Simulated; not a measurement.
# Ag3ZnLu, PBEsol +U with spin-orbit coupling: a self-consistent calculation at fixed positions

Program: an electronic-structure code (development build), plane waves with its own PAW datasets. The cell is a crystal's, with a point defect. It was generated, and needn't be a real material.

## Input

Lengths are in Å, energies in eV and positions fractional. Keys for the starting density, mixing and convergence are left out.

```yaml
crystal:
  lattice:
    - [-0.008621, 0.002542, 3.972]
    - [3.254242, -3.307992, 1.977047]
    - [3.137058, 3.182187, -1.990875]
  atoms:
    - { symbol: Ag, position: [0.3901, 0.806374, 0.592123] }
    - { symbol: Ag, position: [0.213921, 0.39219, 0.814771] }
    - { symbol: Ag, position: [0.59488, 0.197954, 0.392722] }
    - { symbol: Zn, position: [0.811905, 0.590528, 0.210673] }
    - { symbol: Lu, position: [0.006939, 0.008313, 0.003996] }
kpoints:
  mp_grid: { grid: [5, 4, 4], shift: [0.0, 0.5, 0.5] }
magnetization:
  noncollinear: true
  spin_orbit: true
scf:
  occupations: { method: fermi_dirac, width: 0.0215 }
hamiltonian:
  pseudopotentials: { kind: paw_fr }
  xc: pbesol
  hubbard:
    projectors: all-electron-ortho-atomic
    sites: [{ species: Ag, l: d, u: 7.83, j: 0.39 }]
basis:
  ecutwfc: 420
```

## Result

- Free energy: -40481.4335 eV per cell, -8096.2867 eV per atom (its zero depends on the PAW datasets)
- Energy extrapolated to zero smearing: -40481.4320 eV per cell
- Valence electrons: 94
- k-points at the start of the run: 40
- Spin: spinor wavefunctions, with every site's spin moment under 0.01 μB

Electrons near each atom are the smooth valence density's integral over a sphere (radii in Å: Ag 1.40, Zn 1.40, Lu 1.40). The spheres may overlap, only waves up to 11 Å⁻¹ are summed, and the values aren't ionic charges.

| Atom | Electrons |
|---|---|
| Ag 1 | 18.30 |
| Ag 2 | 18.31 |
| Ag 3 | 18.34 |
| Zn 4 | 11.34 |
| Lu 5 | 23.08 |

Eigenvalues of the Hubbard occupation matrices (spin and orbital together):

- Ag 1 4d: 0.98 0.98 0.98 0.98 0.98 0.98 0.99 0.99 0.99 0.99
- Ag 2 4d: 0.98 0.98 0.98 0.98 0.98 0.98 0.99 0.99 0.99 0.99
- Ag 3 4d: 0.98 0.98 0.98 0.98 0.98 0.98 0.99 0.99 0.99 0.99

Long-wave Fourier components of the smooth valence density, as its integral over the cell times exp(-iG·r), in electrons:

| h k l | d, Å | Re | Im |
|---|---|---|---|
| 0 1 0 | 4.644 | 10.5 | -5.71 |
| 0 0 1 | 4.466 | 3.94 | 2.91 |
| 1 0 0 | 3.389 | 2.83 | -6.89 |
| 1 1 -1 | 3.386 | 2.99 | 3.88 |
| 1 0 -1 | 3.380 | 8.13 | -3.11 |
| 1 1 0 | 3.366 | 8.22 | 1.81 |
| 0 1 -1 | 3.244 | 7.21 | -0.72 |
| 0 1 1 | 3.194 | 2.25 | -6.60 |
| 1 -1 0 | 2.366 | 3.40 | 1.20 |
| 1 2 -1 | 2.359 | 3.13 | -3.59 |
| 1 -1 -1 | 2.353 | 52.1 | -0.17 |
| 1 2 0 | 2.343 | 51.8 | -1.30 |
| 0 2 0 | 2.322 | 3.95 | 2.25 |
| 1 1 -2 | 2.316 | 51.2 | 0.41 |

This state isn't known to be the ground state.
